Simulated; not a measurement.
# Sm4Pd4, r2SCAN: a self-consistent calculation at fixed positions

Program: an electronic-structure code (development build), plane waves with its own PAW datasets. The cell is a known structure type with other elements put in, at an estimated volume. It was generated, and needn't be a real material.

## Input

Lengths are in Å, energies in eV and positions fractional. Keys for the starting density, mixing and convergence are left out.

```yaml
crystal:
  lattice:
    - [7.281537, 0.0, 0.0]
    - [0.0, 4.289125, 0.0]
    - [0.0, 0.0, 6.343914]
  atoms:
    - { symbol: Sm, position: [0.167, 0.25, 0.1469] }
    - { symbol: Sm, position: [0.333, 0.75, 0.6469] }
    - { symbol: Sm, position: [0.667, 0.25, 0.3531] }
    - { symbol: Sm, position: [0.833, 0.75, 0.8531] }
    - { symbol: Pd, position: [0.0413, 0.25, 0.6034] }
    - { symbol: Pd, position: [0.4587, 0.75, 0.1034] }
    - { symbol: Pd, position: [0.5413, 0.25, 0.8966] }
    - { symbol: Pd, position: [0.9587, 0.75, 0.3966] }
kpoints:
  mp_grid: { grid: [3, 4, 3], shift: [0.5, 0.5, 0.0] }
magnetization:
  spin_polarized: false
scf:
  occupations: { method: fermi_dirac }
  lower_state_search: standard
hamiltonian:
  pseudopotentials: { kind: paw }
  xc: r2scan
basis:
  ecutwfc: 500
```

## Result

- Free energy: -60960.9599 eV per cell, -7620.1200 eV per atom (its zero depends on the PAW datasets)
- Energy extrapolated to zero smearing: -60960.6598 eV per cell
- Valence electrons: 136
- k-points at the start of the run: 8
- Spin: not polarised

Electrons near each atom are the smooth valence density's integral over a sphere (radii in Å: Sm 1.40, Pd 1.40). The spheres may overlap, only waves up to 11 Å⁻¹ are summed, and the values aren't ionic charges.

| Atom | Electrons |
|---|---|
| Sm 1 | 13.68 |
| Sm 2 | 13.68 |
| Sm 3 | 13.68 |
| Sm 4 | 13.68 |
| Pd 5 | 17.43 |
| Pd 6 | 17.43 |
| Pd 7 | 17.43 |
| Pd 8 | 17.43 |

Long-wave Fourier components of the smooth valence density, as the integral over the cell of the density times exp(-iG·r), in electrons:

| h k l | d, Å | Re | Im |
|---|---|---|---|
| 1 0 1 | 4.783 | -32.0 | 0.00 |
| 1 0 -1 | 4.783 | -32.0 | 0.00 |
| 2 0 0 | 3.641 | 25.7 | 0.00 |
| 1 1 1 | 3.193 | -9.23 | 0.00 |
| 1 1 -1 | 3.193 | -9.23 | 0.00 |
| 1 -1 1 | 3.193 | 9.23 | 0.00 |
| 1 -1 -1 | 3.193 | 9.23 | 0.00 |
| 0 0 2 | 3.172 | 2.79 | 0.00 |
| 2 0 1 | 3.158 | -10.3 | 0.00 |
| 2 0 -1 | 3.158 | 10.3 | 0.00 |
| 1 0 2 | 2.908 | -39.4 | 0.00 |
| 1 0 -2 | 2.908 | 39.4 | 0.00 |
| 2 1 0 | 2.776 | -49.5 | 0.00 |
| 2 -1 0 | 2.776 | 49.5 | 0.00 |

This state isn't known to be the ground state. Spin polarisation was switched off, and a magnetic state may lie much lower.
